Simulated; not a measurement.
# Mg2Cu4Ge2Se8, r2SCAN: a self-consistent calculation at fixed positions

Program: an electronic-structure code (development build), plane waves with its own PAW datasets. The cell is a known structure type with other elements put in, then strained and with its atoms displaced. It was generated, and needn't be a real material.

## Input

Lengths are in Å, energies in eV and positions fractional. Keys for the starting density, mixing and convergence are left out.

```yaml
crystal:
  lattice:
    - [7.737627, -0.006798, 0.028986]
    - [-0.005799, 6.629658, 0.009233]
    - [0.023624, 0.008822, 6.372903]
  atoms:
    - { symbol: Mg, position: [0.979854, 0.657546, 0.510416] }
    - { symbol: Mg, position: [0.506424, 0.322286, 0.00477] }
    - { symbol: Cu, position: [0.241827, 0.18829, 0.524159] }
    - { symbol: Cu, position: [0.238632, 0.839127, 0.978528] }
    - { symbol: Cu, position: [0.763996, 0.147078, 0.5244] }
    - { symbol: Cu, position: [0.753903, 0.848547, 0.996962] }
    - { symbol: Ge, position: [0.004319, 0.315226, 0.007406] }
    - { symbol: Ge, position: [0.480645, 0.680525, 0.527698] }
    - { symbol: Se, position: [0.242304, 0.172686, 0.114851] }
    - { symbol: Se, position: [0.272005, 0.840816, 0.637641] }
    - { symbol: Se, position: [0.744751, 0.1462, 0.113177] }
    - { symbol: Se, position: [0.730877, 0.844329, 0.64556] }
    - { symbol: Se, position: [0.004277, 0.311311, 0.668846] }
    - { symbol: Se, position: [0.491823, 0.648361, 0.158997] }
    - { symbol: Se, position: [0.004614, 0.62883, 0.07952] }
    - { symbol: Se, position: [0.527717, 0.339667, 0.592294] }
kpoints:
  mp_grid: { grid: [3, 3, 3], shift: [0.5, 0.0, 0.5] }
magnetization:
  spin_polarized: false
scf:
  occupations: { method: fermi_dirac }
  lower_state_search: "off"
hamiltonian:
  pseudopotentials: { kind: paw }
  xc: r2scan
basis:
  ecutwfc: 500
```

## Result

- Free energy: -82813.4267 eV per cell, -5175.8392 eV per atom (its zero depends on the PAW datasets)
- Energy extrapolated to zero smearing: -82813.4265 eV per cell
- Valence electrons: 252
- k-points at the start of the run: 14
- Spin: not polarised

Electrons near each atom are the smooth valence density's integral over a sphere (radii in Å: Mg 1.40, Cu 1.40, Ge 1.40, Se 1.40). The spheres may overlap, only waves up to 11 Å⁻¹ are summed, and the values aren't ionic charges.

| Atom | Electrons |
|---|---|
| Mg 1 | 8.95 |
| Mg 2 | 9.36 |
| Cu 3 | 18.71 |
| Cu 4 | 18.80 |
| Cu 5 | 18.93 |
| Cu 6 | 18.94 |
| Ge 7 | 13.76 |
| Ge 8 | 13.54 |
| Se 9 | 15.39 |
| Se 10 | 15.65 |
| Se 11 | 15.47 |
| Se 12 | 15.49 |
| Se 13 | 15.55 |
| Se 14 | 15.24 |
| Se 15 | 15.41 |
| Se 16 | 15.29 |

Long-wave Fourier components of the smooth valence density, as its integral over the cell times exp(-iG·r), in electrons:

| h k l | d, Å | Re | Im |
|---|---|---|---|
| 1 0 0 | 7.737 | 0.80 | 0.67 |
| 0 1 0 | 6.630 | 17.7 | -5.55 |
| 0 0 1 | 6.373 | 5.50 | 14.9 |
| 1 -1 0 | 5.039 | 0.24 | 19.6 |
| 1 1 0 | 5.030 | 0.57 | -6.67 |
| 1 0 1 | 4.937 | 17.2 | 4.09 |
| 1 0 -1 | 4.901 | 17.6 | -6.72 |
| 0 1 1 | 4.601 | -1.09 | 28.0 |
| 0 1 -1 | 4.588 | 3.07 | 12.2 |
| 1 1 1 | 3.962 | -1.69 | 3.51 |
| 1 -1 1 | 3.958 | -8.54 | -9.73 |
| 1 -1 -1 | 3.947 | -5.77 | 1.18 |
| 1 1 -1 | 3.935 | -12.6 | 5.64 |
| 2 0 0 | 3.869 | -27.1 | -3.00 |

This state isn't known to be the ground state.
